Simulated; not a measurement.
# NaCd4As3, r2SCANh: a self-consistent calculation at fixed positions

Program: an electronic-structure code (development build), plane waves with its own PAW datasets. The cell matches entry 4326071 of the Crystallography Open Database, at 1.036 times its volume per atom.

## Input

Lengths are in Å, energies in eV and positions fractional. Keys for the starting density, mixing and convergence are left out.

```yaml
crystal:
  lattice:
    - [2.254087, 3.904186, 0.0]
    - [-2.254087, 3.904186, 0.0]
    - [0.0, -2.602791, 11.362022]
  atoms:
    - { symbol: Na, position: [0.5, 0.5, 0.5] }
    - { symbol: Cd, position: [0.09568, 0.09568, 0.28704] }
    - { symbol: Cd, position: [0.90432, 0.90432, 0.71296] }
    - { symbol: Cd, position: [0.29908, 0.29908, 0.89724] }
    - { symbol: Cd, position: [0.70092, 0.70092, 0.10276] }
    - { symbol: As, position: [0.22053, 0.22053, 0.66159] }
    - { symbol: As, position: [0.77947, 0.77947, 0.33841] }
    - { symbol: As, position: [0.0, 0.0, 0.0] }
kpoints:
  mp_grid: { grid: [3, 3, 1], shift: [0, 0, 0] }
magnetization:
  spin_polarized: false
scf:
  occupations: { method: gaussian, width: 0.1922 }
hamiltonian:
  pseudopotentials: { kind: paw }
  xc: r2scanh
basis:
  ecutwfc: 500
```

## Result

The hybrid ran on the mesh above. Its free energy and density were then corrected to a 5×5×2 mesh, by adding the change that an r2SCAN run showed between the two meshes.

- Free energy: -49155.9578 eV per cell, -6144.4947 eV per atom (its zero depends on the PAW datasets)
- Valence electrons: 134
- k-points at the start of the run: 4
- Spin: not polarised

Electrons near each atom are the smooth valence density's integral over a sphere (radii in Å: Na 1.40, Cd 1.40, As 1.40). The spheres may overlap, only waves up to 11 Å⁻¹ are summed, and the values aren't ionic charges.

| Atom | Electrons |
|---|---|
| Na 1 | 8.21 |
| Cd 2 | 18.73 |
| Cd 3 | 18.73 |
| Cd 4 | 18.65 |
| Cd 5 | 18.65 |
| As 6 | 14.13 |
| As 7 | 14.13 |
| As 8 | 14.06 |

Long-wave Fourier components of the smooth valence density, as its integral over the cell times exp(-iG·r), in electrons:

| h k l | d, Å | Re | Im |
|---|---|---|---|
| 0 0 1 | 11.362 | 12.4 | 0.00 |
| 0 0 2 | 5.681 | -12.4 | 0.00 |
| 0 1 0 | 3.879 | 24.9 | 0.00 |
| 1 0 0 | 3.879 | 24.9 | 0.00 |
| 1 1 -1 | 3.879 | 24.9 | 0.00 |
| 0 1 -1 | 3.806 | -16.8 | 0.00 |
| 1 0 -1 | 3.806 | -16.8 | 0.00 |
| 1 1 0 | 3.806 | -16.8 | 0.00 |
| 0 0 3 | 3.787 | 36.2 | 0.00 |
| 0 1 1 | 3.549 | 22.6 | 0.00 |
| 1 0 1 | 3.549 | 22.6 | 0.00 |
| 1 1 -2 | 3.549 | 22.6 | 0.00 |
| 0 1 -2 | 3.388 | -36.2 | 0.00 |
| 1 0 -2 | 3.388 | -36.2 | 0.00 |

This state isn't known to be the ground state.
